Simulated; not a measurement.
# Cu2Bi8Eu2, PBE: a self-consistent calculation at fixed positions

Program: an electronic-structure code (development build), plane waves with its own PAW datasets. The cell is a known structure type with other elements put in, at an estimated volume. It was generated, and needn't be a real material.

## Input

Lengths are in Å, energies in eV and positions fractional. Keys for the starting density, mixing and convergence are left out.

```yaml
crystal:
  lattice:
    - [4.744907, 0.0, 0.0]
    - [2.372454, -8.942244, 0.0]
    - [0.0, 0.0, -7.786379]
  atoms:
    - { symbol: Cu, position: [0.763, 0.474, 0.75], spin: 1.0 }
    - { symbol: Cu, position: [0.237, 0.526, 0.25], spin: 1.0 }
    - { symbol: Bi, position: [0.311, 0.378, 0.945] }
    - { symbol: Bi, position: [0.689, 0.622, 0.445] }
    - { symbol: Bi, position: [0.689, 0.622, 0.055] }
    - { symbol: Bi, position: [0.311, 0.378, 0.555] }
    - { symbol: Bi, position: [0.933, 0.134, 0.75] }
    - { symbol: Bi, position: [0.067, 0.866, 0.25] }
    - { symbol: Eu, position: [0.119, 0.762, 0.75], spin: 7.0 }
    - { symbol: Eu, position: [0.881, 0.238, 0.25], spin: -7.0 }
    - { symbol: Bi, position: [0.5, 0.0, 0.0] }
    - { symbol: Bi, position: [0.5, 0.0, 0.5] }
kpoints:
  mp_grid: { grid: [4, 2, 3], shift: [0.0, 0.0, 0.0] }
magnetization:
  spin_polarized: true
scf:
  occupations: { method: methfessel_paxton, width: 0.1209 }
hamiltonian:
  pseudopotentials: { kind: paw }
  xc: pbe
basis:
  ecutwfc: 420
```

## Result

- Free energy: -129957.2503 eV per cell, -10829.7709 eV per atom (its zero depends on the PAW datasets)
- Energy extrapolated to zero smearing: -129957.2503 eV per cell
- Valence electrons: 192
- k-points at the start of the run: 12
- Spin: collinear
- Total spin moment of the cell: about 0.0 μB

Electrons near each atom are the smooth valence density's integral over a sphere (radii in Å: Cu 1.40, Bi 1.40, Eu 1.40). The spheres may overlap, only waves up to 11 Å⁻¹ are summed, and the values aren't ionic charges. The spin moments are the program's own, from other spheres that don't overlap.

| Atom | Electrons | Spin moment, μB |
|---|---|---|
| Cu 1 | 18.45 | -0.01 |
| Cu 2 | 18.45 | 0.01 |
| Bi 3 | 12.89 | 0.00 |
| Bi 4 | 12.89 | 0.00 |
| Bi 5 | 12.89 | 0.00 |
| Bi 6 | 12.89 | 0.00 |
| Bi 7 | 12.85 | 0.00 |
| Bi 8 | 12.85 | 0.00 |
| Eu 9 | 14.77 | 6.86 |
| Eu 10 | 14.77 | -6.86 |
| Bi 11 | 12.80 | 0.00 |
| Bi 12 | 12.80 | 0.00 |

Long-wave Fourier components of the smooth valence density, as its integral over the cell times exp(-iG·r), in electrons:

| h k l | d, Å | Re | Im |
|---|---|---|---|
| 0 1 0 | 8.942 | -27.6 | 0.00 |
| 0 1 1 | 5.872 | 7.56 | 0.00 |
| 0 1 -1 | 5.872 | -7.56 | 0.00 |
| 1 0 0 | 4.586 | 3.05 | 0.00 |
| 1 1 0 | 4.586 | 3.05 | 0.00 |
| 0 2 0 | 4.471 | 27.7 | 0.00 |
| 1 0 1 | 3.952 | -11.7 | 0.00 |
| 1 0 -1 | 3.952 | 11.7 | 0.00 |
| 1 1 1 | 3.952 | 11.7 | 0.00 |
| 1 1 -1 | 3.952 | -11.7 | 0.00 |
| 0 0 2 | 3.893 | -25.0 | 0.00 |
| 0 2 1 | 3.877 | -7.48 | 0.00 |
| 0 2 -1 | 3.877 | 7.48 | 0.00 |
| 1 2 0 | 3.712 | -0.11 | 0.00 |

This state isn't known to be the ground state.
